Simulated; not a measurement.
# Pr2Pt10, PBE +U: a self-consistent calculation at fixed positions

Program: an electronic-structure code (development build), plane waves with its own PAW datasets. The cell matches entry 1537893 of the Crystallography Open Database, at 1.019 times its volume per atom.

## Input

Lengths are in Å, energies in eV and positions fractional. Keys for the starting density, mixing and convergence are left out.

```yaml
crystal:
  lattice:
    - [5.38122965, 0.0, 0.0]
    - [-2.69061483, 4.6602777, 0.0]
    - [0.0, 0.0, 8.82449216]
  atoms:
    - { symbol: Pr, position: [0.0, 0.0, 0.0], spin: 2.0 }
    - { symbol: Pr, position: [0.0, 0.0, 0.5], spin: 2.0 }
    - { symbol: Pt, position: [0.5, 0.0, 0.25] }
    - { symbol: Pt, position: [0.5, 0.0, 0.75] }
    - { symbol: Pt, position: [0.5, 0.5, 0.25] }
    - { symbol: Pt, position: [0.5, 0.5, 0.75] }
    - { symbol: Pt, position: [0.0, 0.5, 0.25] }
    - { symbol: Pt, position: [0.0, 0.5, 0.75] }
    - { symbol: Pt, position: [0.3333, 0.6667, 0.0] }
    - { symbol: Pt, position: [0.3333, 0.6667, 0.5] }
    - { symbol: Pt, position: [0.6666, 0.3333, 0.0] }
    - { symbol: Pt, position: [0.6666, 0.3333, 0.5] }
kpoints:
  mp_grid: { grid: [4, 4, 2], shift: [0.0, 0.0, 0.0] }
magnetization:
  spin_polarized: true
scf:
  occupations: { method: fermi_dirac }
hamiltonian:
  pseudopotentials: { kind: paw }
  xc: pbe
  hubbard:
    projectors: all-electron-ortho-atomic
    sites: [{ species: Pr, l: f, u_eff: 5.81 }]
basis:
  ecutwfc: 420
```

## Result

- Free energy: -139106.4597 eV per cell, -11592.2050 eV per atom (its zero depends on the PAW datasets)
- Energy extrapolated to zero smearing: -139106.3355 eV per cell
- Valence electrons: 206
- k-points at the start of the run: 20 (the crystal's symmetry wasn't imposed)
- Spin: collinear

Electrons near each atom are the smooth valence density's integral over a sphere (radii in Å: Pr 1.40, Pt 1.40). The spheres may overlap, only waves up to 11 Å⁻¹ are summed, and the values aren't ionic charges. The spin moments are the program's own, from other spheres that don't overlap.

| Atom | Electrons | Spin moment, μB |
|---|---|---|
| Pr 1 | 10.30 | 2.01 |
| Pr 2 | 10.30 | 2.01 |
| Pt 3 | 17.13 | -0.01 |
| Pt 4 | 17.13 | -0.01 |
| Pt 5 | 17.13 | -0.01 |
| Pt 6 | 17.13 | -0.01 |
| Pt 7 | 17.13 | -0.01 |
| Pt 8 | 17.13 | -0.01 |
| Pt 9 | 17.12 | -0.01 |
| Pt 10 | 17.12 | -0.01 |
| Pt 11 | 17.12 | -0.01 |
| Pt 12 | 17.12 | -0.01 |

Long-wave Fourier components of the smooth valence density, as its integral over the cell times exp(-iG·r), in electrons:

| h k l | d, Å | Re | Im |
|---|---|---|---|
| 1 -1 0 | 4.660 | -40.3 | -0.01 |
| 1 0 0 | 4.660 | -40.3 | -0.01 |
| 0 1 0 | 4.660 | -40.2 | 0.00 |
| 0 0 2 | 4.412 | -11.1 | 0.00 |
| 1 -1 2 | 3.204 | 12.0 | -0.01 |
| 1 -1 -2 | 3.204 | 12.0 | -0.01 |
| 1 0 2 | 3.204 | 12.0 | -0.01 |
| 1 0 -2 | 3.204 | 12.0 | -0.01 |
| 0 1 2 | 3.204 | 12.1 | 0.00 |
| 0 1 -2 | 3.204 | 12.1 | 0.00 |
| 2 -1 0 | 2.691 | 28.3 | 0.02 |
| 1 -2 0 | 2.691 | 28.3 | 0.01 |
| 1 1 0 | 2.691 | 28.3 | 0.01 |
| 1 -2 1 | 2.574 | -0.03 | 0.00 |

This state isn't known to be the ground state. An open f shell has many self-consistent states, and a run often ends in a higher one.
